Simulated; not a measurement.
# BiHo, PBE: a self-consistent calculation at fixed positions

Program: an electronic-structure code (development build), plane waves with its own PAW datasets. The cell is a known structure type with other elements put in, then strained and with its atoms displaced. It was generated, and needn't be a real material.

## Input

Lengths are in Å, energies in eV and positions fractional. Keys for the starting density, mixing and convergence are left out.

```yaml
crystal:
  lattice:
    - [3.989745, -0.064559, -0.02526]
    - [-0.064559, 3.782431, -0.10231]
    - [-0.02526, -0.10231, 3.916508]
  atoms:
    - { symbol: Bi, position: [0.667375, 0.493088, 0.494799] }
    - { symbol: Ho, position: [0.959313, 0.026385, 0.039284] }
kpoints:
  mp_grid: { grid: [5, 5, 5], shift: [0.0, 0.0, 0.5] }
magnetization:
  spin_polarized: false
scf:
  occupations: { method: fermi_dirac }
  lower_state_search: "off"
hamiltonian:
  pseudopotentials: { kind: paw }
  xc: pbe
basis:
  ecutwfc: 420
```

## Result

- Free energy: -23714.1358 eV per cell, -11857.0679 eV per atom (its zero depends on the PAW datasets)
- Energy extrapolated to zero smearing: -23713.8069 eV per cell
- Valence electrons: 36
- k-points at the start of the run: 63
- Spin: not polarised

Electrons near each atom are the smooth valence density's integral over a sphere (radii in Å: Bi 1.40, Ho 1.40). The spheres may overlap, only waves up to 11 Å⁻¹ are summed, and the values aren't ionic charges.

| Atom | Electrons |
|---|---|
| Bi 1 | 13.08 |
| Ho 2 | 19.07 |

Long-wave Fourier components of the smooth valence density, as its integral over the cell times exp(-iG·r), in electrons:

| h k l | d, Å | Re | Im |
|---|---|---|---|
| 1 0 0 | 3.988 | 10.4 | 13.0 |
| 0 0 1 | 3.912 | 5.20 | -4.21 |
| 0 1 0 | 3.777 | 5.46 | -3.01 |
| 1 0 -1 | 2.813 | 14.8 | -0.16 |
| 0 1 -1 | 2.793 | 20.1 | 1.12 |
| 1 -1 0 | 2.790 | 15.1 | -1.13 |
| 1 0 1 | 2.773 | 16.7 | -6.00 |
| 1 1 0 | 2.697 | 16.3 | -4.73 |
| 0 1 1 | 2.647 | 18.0 | -4.46 |
| 1 -1 1 | 2.304 | 8.21 | 6.72 |
| 1 1 -1 | 2.272 | 7.59 | 8.22 |
| 1 -1 -1 | 2.240 | 6.25 | 11.3 |
| 1 1 1 | 2.173 | 7.51 | 2.47 |
| 2 0 0 | 1.994 | 6.01 | 0.98 |

This state isn't known to be the ground state.
